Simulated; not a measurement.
# Sr12Sb12Zn6, a composed functional: a self-consistent calculation at fixed positions

Program: an electronic-structure code (development build), plane waves with its own PAW datasets. The cell is a slab in vacuum. It was generated, and needn't be a real material.

## Input

Lengths are in Å, energies in eV and positions fractional. Keys for the starting density, mixing and convergence are left out.

```yaml
crystal:
  lattice:
    - [7.954411, 0.0, 0.0]
    - [2.66692, -7.833845, 0.0]
    - [0.0, 0.0, 29.32505544]
  atoms:
    - { symbol: Sr, position: [0.509532, 0.224063, 0.30521708] }
    - { symbol: Sr, position: [0.035028, 0.710976, 0.46538806] }
    - { symbol: Sr, position: [0.535866, 0.240697, 0.63153029] }
    - { symbol: Sr, position: [0.978019, 0.296143, 0.37235182] }
    - { symbol: Sr, position: [0.510485, 0.795211, 0.52952453] }
    - { symbol: Sr, position: [0.021147, 0.304829, 0.7028844] }
    - { symbol: Sr, position: [0.961167, 0.767397, 0.28985453] }
    - { symbol: Sr, position: [0.471883, 0.273244, 0.44911165] }
    - { symbol: Sr, position: [0.98493, 0.779095, 0.61694574] }
    - { symbol: Sr, position: [0.547695, 0.732591, 0.38537484] }
    - { symbol: Sr, position: [0.058054, 0.248881, 0.54969015] }
    - { symbol: Sr, position: [0.562979, 0.757366, 0.7085255] }
    - { symbol: Sb, position: [0.264854, 0.961387, 0.30540822] }
    - { symbol: Sb, position: [0.757053, 0.490983, 0.4678745] }
    - { symbol: Sb, position: [0.291968, 0.980251, 0.62720824] }
    - { symbol: Sb, position: [0.255882, 0.536474, 0.36913634] }
    - { symbol: Sb, position: [0.758514, 0.040041, 0.53323208] }
    - { symbol: Sb, position: [0.271676, 0.550733, 0.69393937] }
    - { symbol: Sb, position: [0.716591, 0.50282, 0.29183625] }
    - { symbol: Sb, position: [0.22658, 0.005279, 0.4553246] }
    - { symbol: Sb, position: [0.744928, 0.52232, 0.61311103] }
    - { symbol: Sb, position: [0.80128, 0.98653, 0.38348394] }
    - { symbol: Sb, position: [0.317049, 0.502374, 0.55201073] }
    - { symbol: Sb, position: [0.811273, 0.005221, 0.71014548] }
    - { symbol: Zn, position: [0.387233, 0.622926, 0.30068651] }
    - { symbol: Zn, position: [0.90033, 0.131489, 0.45898002] }
    - { symbol: Zn, position: [0.387163, 0.63265, 0.62164218] }
    - { symbol: Zn, position: [0.149686, 0.863055, 0.37704115] }
    - { symbol: Zn, position: [0.647403, 0.397907, 0.53989524] }
    - { symbol: Zn, position: [0.164391, 0.907248, 0.70273512] }
kpoints:
  mp_grid: { grid: [3, 3, 1], shift: [0.0, 0.5, 0.0] }
magnetization:
  spin_polarized: false
scf:
  occupations: { method: fermi_dirac }
  lower_state_search: "off"
hamiltonian:
  pseudopotentials: { kind: paw }
  xc:
    exchange: { pbe: { weight: 1.0, kappa: 0.829, mu: 0.238 } }
    correlation: pbe
efield:
  axis: 3
  dipole_correction: true
basis:
  ecutwfc: 420
```

## Result

- Free energy: -140659.8067 eV per cell, -4688.6602 eV per atom (its zero depends on the PAW datasets)
- Energy extrapolated to zero smearing: -140659.7345 eV per cell
- Valence electrons: 372
- k-points at the start of the run: 5
- Spin: not polarised

Electrons near each atom are the smooth valence density's integral over a sphere (radii in Å: Sr 1.40, Sb 1.40, Zn 1.40). The spheres may overlap, only waves up to 11 Å⁻¹ are summed, and the values aren't ionic charges.

| Atom | Electrons |
|---|---|
| Sr 1 | 8.02 |
| Sr 2 | 8.04 |
| Sr 3 | 8.07 |
| Sr 4 | 8.04 |
| Sr 5 | 8.08 |
| Sr 6 | 7.99 |
| Sr 7 | 8.01 |
| Sr 8 | 8.02 |
| Sr 9 | 8.07 |
| Sr 10 | 8.09 |
| Sr 11 | 8.04 |
| Sr 12 | 8.03 |
| Sb 13 | 13.25 |
| Sb 14 | 13.32 |
| Sb 15 | 13.27 |
| Sb 16 | 13.37 |
| Sb 17 | 13.24 |
| Sb 18 | 13.25 |
| Sb 19 | 13.22 |
| Sb 20 | 13.32 |
| Sb 21 | 13.30 |
| Sb 22 | 13.28 |
| Sb 23 | 13.37 |
| Sb 24 | 13.16 |
| Zn 25 | 11.48 |
| Zn 26 | 11.42 |
| Zn 27 | 11.59 |
| Zn 28 | 11.53 |
| Zn 29 | 11.54 |
| Zn 30 | 11.27 |

Long-wave Fourier components of the smooth valence density, as its integral over the cell times exp(-iG·r), in electrons:

| h k l | d, Å | Re | Im |
|---|---|---|---|
| 0 0 1 | 29.325 | -244 | 0.27 |
| 0 0 2 | 14.662 | 9.57 | 0.79 |
| 0 0 3 | 9.775 | 84.8 | -0.56 |
| 0 1 0 | 7.834 | -2.34 | 27.0 |
| 0 1 1 | 7.568 | 5.39 | -2.46 |
| 0 1 -1 | 7.568 | 0.82 | -9.51 |
| 1 0 0 | 7.530 | -5.45 | -12.3 |
| 0 0 4 | 7.331 | -13.0 | -2.57 |
| 1 0 1 | 7.293 | 4.58 | 0.46 |
| 1 0 -1 | 7.293 | 1.98 | 1.05 |
| 0 1 2 | 6.910 | -4.56 | -14.2 |
| 0 1 -2 | 6.910 | -1.77 | -46.4 |
| 1 0 2 | 6.698 | 2.69 | 42.3 |
| 1 0 -2 | 6.698 | 1.19 | 6.64 |

This state isn't known to be the ground state.
